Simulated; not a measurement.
# DyF3Zr3NIn, r2SCAN: a self-consistent calculation at fixed positions

Program: an electronic-structure code (development build), plane waves with its own PAW datasets. The cell is a stack of two films. It was generated, and needn't be a real material.

## Input

Lengths are in Å, energies in eV and positions fractional. Keys for the starting density, mixing and convergence are left out.

```yaml
crystal:
  lattice:
    - [4.195211, -0.004292, 0.000197]
    - [-0.004292, 4.188487, 0.002902]
    - [0.000421, 0.006196, 8.957427]
  atoms:
    - { symbol: Dy, position: [0.261471, 0.94314, 0.107184] }
    - { symbol: F, position: [0.771861, 0.926961, 0.11367] }
    - { symbol: F, position: [0.271667, 0.426807, 0.118764] }
    - { symbol: F, position: [0.252424, 0.938107, 0.342056] }
    - { symbol: Zr, position: [0.560207, 0.022452, 0.833424] }
    - { symbol: Zr, position: [0.553306, 0.535508, 0.596506] }
    - { symbol: Zr, position: [0.060734, 0.537016, 0.834093] }
    - { symbol: "N", position: [0.559986, 0.536433, 0.829925] }
    - { symbol: In, position: [0.062835, 0.02972, 0.588803] }
kpoints:
  mp_grid: { grid: [4, 4, 2], shift: [0.5, 0.0, 0.0] }
magnetization:
  spin_polarized: false
scf:
  occupations: { method: fermi_dirac }
  lower_state_search: standard
hamiltonian:
  pseudopotentials: { kind: paw }
  xc: r2scan
basis:
  ecutwfc: 500
```

## Result

- Free energy: -31630.8575 eV per cell, -3514.5397 eV per atom (its zero depends on the PAW datasets)
- Energy extrapolated to zero smearing: -31630.6839 eV per cell
- Valence electrons: 95
- k-points at the start of the run: 16
- Spin: not polarised

Electrons near each atom are the smooth valence density's integral over a sphere (radii in Å: Dy 1.40, F 0.96, Zr 1.40, N 1.02, In 1.40). The spheres may overlap, only waves up to 11 Å⁻¹ are summed, and the values aren't ionic charges.

| Atom | Electrons |
|---|---|
| Dy 1 | 18.40 |
| F 2 | 6.81 |
| F 3 | 6.82 |
| F 4 | 6.73 |
| Zr 5 | 10.60 |
| Zr 6 | 10.24 |
| Zr 7 | 10.51 |
| N 8 | 5.28 |
| In 9 | 11.72 |

Long-wave Fourier components of the smooth valence density, as its integral over the cell times exp(-iG·r), in electrons:

| h k l | d, Å | Re | Im |
|---|---|---|---|
| 0 0 1 | 8.957 | 15.1 | 9.35 |
| 0 0 2 | 4.479 | -1.36 | -20.6 |
| 1 0 0 | 4.195 | -3.74 | -21.1 |
| 0 1 0 | 4.189 | 17.9 | 9.37 |
| 1 0 1 | 3.799 | -19.1 | -8.58 |
| 1 0 -1 | 3.799 | 11.1 | -4.23 |
| 0 1 1 | 3.796 | 7.89 | -12.1 |
| 0 1 -1 | 3.792 | 0.71 | 19.5 |
| 1 0 2 | 3.062 | -6.33 | -4.53 |
| 1 0 -2 | 3.062 | 12.0 | 1.22 |
| 0 1 2 | 3.061 | 5.28 | -11.5 |
| 0 1 -2 | 3.057 | 2.83 | 10.4 |
| 0 0 3 | 2.986 | -19.3 | -7.82 |
| 1 -1 0 | 2.967 | 3.71 | -7.86 |

This state isn't known to be the ground state.
